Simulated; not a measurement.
# Sr8Au8Bi8, r2SCAN: a self-consistent calculation at fixed positions

Program: an electronic-structure code (development build), plane waves with its own PAW datasets. The cell is disordered. It was generated, and needn't be a real material.

## Input

Lengths are in Å, energies in eV and positions fractional. Keys for the starting density, mixing and convergence are left out.

```yaml
crystal:
  lattice:
    - [9.215299, -1.632326, 1.821519]
    - [-1.940014, 9.566215, -2.018769]
    - [2.39995, -0.859172, 9.269514]
  atoms:
    - { symbol: Sr, position: [0.97488, 0.035044, 0.964841] }
    - { symbol: Sr, position: [0.485561, 0.615906, 0.941798] }
    - { symbol: Sr, position: [0.287785, 0.292557, 0.111819] }
    - { symbol: Sr, position: [0.620861, 0.262166, 0.761343] }
    - { symbol: Sr, position: [0.068335, 0.578241, 0.187705] }
    - { symbol: Sr, position: [0.030163, 0.972803, 0.281461] }
    - { symbol: Sr, position: [0.613625, 0.892142, 0.719598] }
    - { symbol: Sr, position: [0.017418, 0.368928, 0.493503] }
    - { symbol: Au, position: [0.494471, 0.582231, 0.289351] }
    - { symbol: Au, position: [0.286013, 0.018438, 0.542254] }
    - { symbol: Au, position: [0.81427, 0.263106, 0.265878] }
    - { symbol: Au, position: [0.673544, 0.024663, 0.429644] }
    - { symbol: Au, position: [0.606796, 0.309539, 0.159263] }
    - { symbol: Au, position: [0.928815, 0.770986, 0.531325] }
    - { symbol: Au, position: [0.314449, 0.254276, 0.423424] }
    - { symbol: Au, position: [0.832272, 0.677354, 0.109901] }
    - { symbol: Bi, position: [0.285361, 0.295436, 0.772716] }
    - { symbol: Bi, position: [0.865209, 0.613726, 0.782634] }
    - { symbol: Bi, position: [0.991334, 0.109224, 0.65047] }
    - { symbol: Bi, position: [0.212849, 0.717859, 0.569823] }
    - { symbol: Bi, position: [0.396976, 0.929885, 0.14134] }
    - { symbol: Bi, position: [0.215761, 0.75018, 0.889887] }
    - { symbol: Bi, position: [0.469485, 0.538693, 0.586458] }
    - { symbol: Bi, position: [0.923663, 0.370527, 0.906155] }
kpoints:
  mp_grid: { grid: [3, 2, 2], shift: [0.0, 0.5, 0.5] }
magnetization:
  spin_polarized: false
scf:
  occupations: { method: fermi_dirac }
  lower_state_search: "off"
hamiltonian:
  pseudopotentials: { kind: paw }
  xc: r2scan
basis:
  ecutwfc: 500
```

## Result

- Free energy: -233041.5993 eV per cell, -9710.0666 eV per atom (its zero depends on the PAW datasets)
- Energy extrapolated to zero smearing: -233041.4117 eV per cell
- Valence electrons: 352
- k-points at the start of the run: 6
- Spin: not polarised

Electrons near each atom are the smooth valence density's integral over a sphere (radii in Å: Sr 1.40, Au 1.40, Bi 1.40). The spheres may overlap, only waves up to 11 Å⁻¹ are summed, and the values aren't ionic charges.

| Atom | Electrons |
|---|---|
| Sr 1 | 8.00 |
| Sr 2 | 8.09 |
| Sr 3 | 8.09 |
| Sr 4 | 8.06 |
| Sr 5 | 8.05 |
| Sr 6 | 8.07 |
| Sr 7 | 8.05 |
| Sr 8 | 8.09 |
| Au 9 | 17.75 |
| Au 10 | 17.79 |
| Au 11 | 17.79 |
| Au 12 | 17.76 |
| Au 13 | 17.76 |
| Au 14 | 17.82 |
| Au 15 | 17.86 |
| Au 16 | 17.80 |
| Bi 17 | 13.01 |
| Bi 18 | 12.97 |
| Bi 19 | 13.00 |
| Bi 20 | 12.85 |
| Bi 21 | 12.85 |
| Bi 22 | 12.91 |
| Bi 23 | 12.86 |
| Bi 24 | 12.89 |

Long-wave Fourier components of the smooth valence density, as the integral over the cell of the density times exp(-iG·r), in electrons:

| h k l | d, Å | Re | Im |
|---|---|---|---|
| 0 1 0 | 9.006 | -10.1 | -9.64 |
| 0 0 1 | 8.472 | -31.0 | -13.0 |
| 1 0 0 | 8.190 | 4.43 | -3.66 |
| 1 -1 1 | 7.460 | -27.5 | -4.28 |
| 1 0 1 | 7.353 | 27.3 | 47.2 |
| 1 -1 0 | 7.185 | 9.27 | -25.8 |
| 0 1 -1 | 6.856 | -15.8 | 2.37 |
| 0 1 1 | 5.657 | -50.3 | 7.39 |
| 1 1 0 | 5.337 | 11.4 | 3.00 |
| 1 0 -1 | 5.051 | -18.1 | -2.82 |
| 1 -2 1 | 4.873 | -17.2 | 14.2 |
| 1 1 1 | 4.785 | 6.48 | -32.8 |
| 1 -1 2 | 4.744 | -31.6 | -12.8 |
| 2 -1 1 | 4.741 | 30.7 | 29.4 |

This state isn't known to be the ground state.
